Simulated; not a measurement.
# Lu2Te2O2, a composed functional: a self-consistent calculation at fixed positions

Program: an electronic-structure code (development build), plane waves with its own PAW datasets. The cell is a known structure type with other elements put in, at an estimated volume, with no exact symmetry. It was generated, and needn't be a real material.

## Input

Lengths are in Å, energies in eV and positions fractional. Keys for the starting density, mixing and convergence are left out.

```yaml
crystal:
  lattice:
    - [3.82639977, 0.041812, -0.0730311]
    - [0.041812, 3.94571079, 0.04654935]
    - [-0.13354378, 0.0851212, 7.25671804]
  atoms:
    - { symbol: Lu, position: [0.214534, 0.249959, 0.178416] }
    - { symbol: Lu, position: [0.728364, 0.75316, 0.820128] }
    - { symbol: Te, position: [0.264862, 0.259209, 0.648672] }
    - { symbol: Te, position: [0.7553, 0.739194, 0.373445] }
    - { symbol: O, position: [0.768309, 0.239875, 0.015296] }
    - { symbol: O, position: [0.248878, 0.800168, 0.015099] }
kpoints:
  mp_grid: { grid: [5, 5, 3], shift: [0.5, 0.0, 0.0] }
magnetization:
  spin_polarized: false
scf:
  occupations: { method: fermi_dirac, width: 0.0153 }
  lower_state_search: "off"
hamiltonian:
  pseudopotentials: { kind: paw }
  xc: { exchange: rpbe, correlation: pbe }
basis:
  ecutwfc: 420
```

## Result

- Free energy: -44611.3058 eV per cell, -7435.2176 eV per atom (its zero depends on the PAW datasets)
- Energy extrapolated to zero smearing: -44611.3048 eV per cell
- Valence electrons: 94
- k-points at the start of the run: 38
- Spin: not polarised

Electrons near each atom are the smooth valence density's integral over a sphere (radii in Å: Lu 1.40, Te 1.40, O 0.95). The spheres may overlap, only waves up to 11 Å⁻¹ are summed, and the values aren't ionic charges.

| Atom | Electrons |
|---|---|
| Lu 1 | 23.13 |
| Lu 2 | 22.90 |
| Te 3 | 14.21 |
| Te 4 | 14.17 |
| O 5 | 5.69 |
| O 6 | 5.66 |

Long-wave Fourier components of the smooth valence density, as its integral over the cell times exp(-iG·r), in electrons:

| h k l | d, Å | Re | Im |
|---|---|---|---|
| 0 0 1 | 7.251 | 12.7 | 0.27 |
| 0 1 0 | 3.944 | 0.88 | -0.27 |
| 1 0 0 | 3.824 | 1.60 | 0.30 |
| 0 0 2 | 3.626 | -17.4 | -1.70 |
| 0 1 1 | 3.500 | -14.8 | -1.33 |
| 1 0 -1 | 3.436 | 18.6 | 5.86 |
| 0 1 -1 | 3.430 | 20.3 | -1.68 |
| 1 0 1 | 3.331 | -15.1 | -8.13 |
| 1 1 0 | 2.776 | -41.2 | -6.06 |
| 1 -1 0 | 2.715 | 40.5 | 4.33 |
| 0 1 2 | 2.702 | -40.1 | 1.76 |
| 1 0 -2 | 2.682 | 40.9 | 5.44 |
| 0 1 -2 | 2.638 | 42.5 | 2.06 |
| 1 1 -1 | 2.602 | 7.98 | -2.55 |

This state isn't known to be the ground state.
